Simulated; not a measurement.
# K4, PBE: a self-consistent calculation at fixed positions

Program: an electronic-structure code (development build), plane waves with its own PAW datasets. The cell is strained, with displaced atoms. It was generated, and needn't be a real material.

## Input

Lengths are in Å, energies in eV and positions fractional. Keys for the starting density, mixing and convergence are left out.

```yaml
crystal:
  lattice:
    - [-2.639976, 2.638719, 7.896075]
    - [5.258109, 0.010953, 5.253118]
    - [0.00453, 5.262699, 0.006423]
  atoms:
    - { symbol: K, position: [0.024962, 0.977964, 0.946161] }
    - { symbol: K, position: [0.069715, 0.430112, 0.476189] }
    - { symbol: K, position: [0.482338, 0.267276, 0.783686] }
    - { symbol: K, position: [0.492883, 0.778594, 0.264895] }
kpoints:
  mp_grid: { grid: [3, 3, 4], shift: [0.0, 0.0, 0.5] }
magnetization:
  spin_polarized: false
scf:
  occupations: { method: fermi_dirac }
  lower_state_search: "off"
hamiltonian:
  pseudopotentials: { kind: paw }
  xc: pbe
basis:
  ecutwfc: 420
```

## Result

- Free energy: -6151.0484 eV per cell, -1537.7621 eV per atom (its zero depends on the PAW datasets)
- Energy extrapolated to zero smearing: -6150.9937 eV per cell
- Valence electrons: 36
- k-points at the start of the run: 18
- Spin: not polarised

Electrons near each atom are the smooth valence density's integral over a sphere (radii in Å: K 1.40). The spheres may overlap, only waves up to 11 Å⁻¹ are summed, and the values aren't ionic charges.

| Atom | Electrons |
|---|---|
| K 1 | 7.80 |
| K 2 | 7.80 |
| K 3 | 7.80 |
| K 4 | 7.80 |

Long-wave Fourier components of the smooth valence density, as its integral over the cell times exp(-iG·r), in electrons:

| h k l | d, Å | Re | Im |
|---|---|---|---|
| 1 0 0 | 7.451 | -0.79 | -5.82 |
| 0 1 0 | 6.654 | 1.20 | -2.27 |
| 1 1 0 | 6.649 | -1.05 | -0.08 |
| 1 0 1 | 4.963 | -0.17 | 3.21 |
| 0 0 1 | 4.962 | 0.49 | 1.11 |
| 1 1 1 | 4.301 | -0.09 | 5.73 |
| 0 1 -1 | 4.289 | -0.33 | 0.45 |
| 1 -1 0 | 4.132 | 1.96 | 2.97 |
| 2 1 0 | 4.128 | 1.76 | 1.58 |
| 2 0 0 | 3.726 | 21.0 | -4.52 |
| 0 1 1 | 3.725 | 21.4 | 2.53 |
| 2 1 1 | 3.725 | 23.1 | -2.37 |
| 1 -1 1 | 3.719 | 22.0 | -2.84 |
| 1 2 0 | 3.716 | 22.6 | 0.77 |

This state isn't known to be the ground state.
